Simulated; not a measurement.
# S8Cu2Hf2Nd4, PBE: a self-consistent calculation at fixed positions

Program: an electronic-structure code (development build), plane waves with its own PAW datasets. The cell is a known structure type with other elements put in, then strained and with its atoms displaced. It was generated, and needn't be a real material.

## Input

Lengths are in Å, energies in eV and positions fractional. Keys for the starting density, mixing and convergence are left out.

```yaml
crystal:
  lattice:
    - [3.900455, 0.016921, -0.01283]
    - [1.92157, -6.662906, -0.023376]
    - [0.044035, -0.034372, -13.636661]
  atoms:
    - { symbol: S, position: [0.411585, 0.138321, 0.75545] }
    - { symbol: S, position: [0.585969, 0.86968, 0.252874] }
    - { symbol: S, position: [0.994923, 0.005162, 0.00557] }
    - { symbol: S, position: [0.994063, 0.985351, 0.500022] }
    - { symbol: S, position: [0.244931, 0.473422, 0.381421] }
    - { symbol: S, position: [0.745594, 0.517783, 0.884196] }
    - { symbol: S, position: [0.750213, 0.506476, 0.609264] }
    - { symbol: S, position: [0.231316, 0.48278, 0.117533] }
    - { symbol: Cu, position: [0.843234, 0.335489, 0.750147] }
    - { symbol: Cu, position: [0.159802, 0.673105, 0.254131] }
    - { symbol: Hf, position: [0.122644, 0.791987, 0.75134] }
    - { symbol: Hf, position: [0.882067, 0.219721, 0.255025] }
    - { symbol: Nd, position: [0.3628, 0.266074, 0.934347] }
    - { symbol: Nd, position: [0.617394, 0.74022, 0.439564] }
    - { symbol: Nd, position: [0.649506, 0.719371, 0.068344] }
    - { symbol: Nd, position: [0.357245, 0.260969, 0.567333] }
kpoints:
  mp_grid: { grid: [5, 3, 2], shift: [0.5, 0.5, 0.0] }
magnetization:
  spin_polarized: false
scf:
  occupations: { method: fermi_dirac }
  lower_state_search: "off"
hamiltonian:
  pseudopotentials: { kind: paw }
  xc: pbe
basis:
  ecutwfc: 420
```

## Result

- Free energy: -81243.9422 eV per cell, -5077.7464 eV per atom (its zero depends on the PAW datasets)
- Energy extrapolated to zero smearing: -81242.7522 eV per cell
- Valence electrons: 194
- k-points at the start of the run: 16
- Spin: not polarised

Electrons near each atom are the smooth valence density's integral over a sphere (radii in Å: S 1.32, Cu 1.40, Hf 1.40, Nd 1.40). The spheres may overlap, only waves up to 11 Å⁻¹ are summed, and the values aren't ionic charges.

| Atom | Electrons |
|---|---|
| S 1 | 5.52 |
| S 2 | 5.48 |
| S 3 | 5.35 |
| S 4 | 5.41 |
| S 5 | 5.47 |
| S 6 | 5.50 |
| S 7 | 5.53 |
| S 8 | 5.52 |
| Cu 9 | 18.95 |
| Cu 10 | 18.94 |
| Hf 11 | 23.51 |
| Hf 12 | 23.51 |
| Nd 13 | 11.71 |
| Nd 14 | 11.70 |
| Nd 15 | 11.71 |
| Nd 16 | 11.70 |

Long-wave Fourier components of the smooth valence density, as its integral over the cell times exp(-iG·r), in electrons:

| h k l | d, Å | Re | Im |
|---|---|---|---|
| 0 0 1 | 13.636 | -1.30 | -0.15 |
| 0 0 2 | 6.818 | -48.2 | 2.11 |
| 0 1 0 | 6.671 | -15.1 | -0.55 |
| 0 1 1 | 6.005 | 8.43 | 0.78 |
| 0 1 -1 | 5.980 | -11.2 | -1.34 |
| 0 1 2 | 4.780 | 5.54 | 1.31 |
| 0 1 -2 | 4.756 | 4.17 | -0.18 |
| 0 0 3 | 4.545 | 1.05 | 0.24 |
| 0 1 3 | 3.765 | 34.8 | -3.66 |
| 1 0 0 | 3.752 | 25.5 | -0.84 |
| 0 1 -3 | 3.748 | -35.5 | -2.23 |
| 1 1 0 | 3.735 | 22.7 | -2.75 |
| 1 0 1 | 3.622 | 4.90 | 0.02 |
| 1 0 -1 | 3.613 | -3.75 | 1.26 |

This state isn't known to be the ground state.
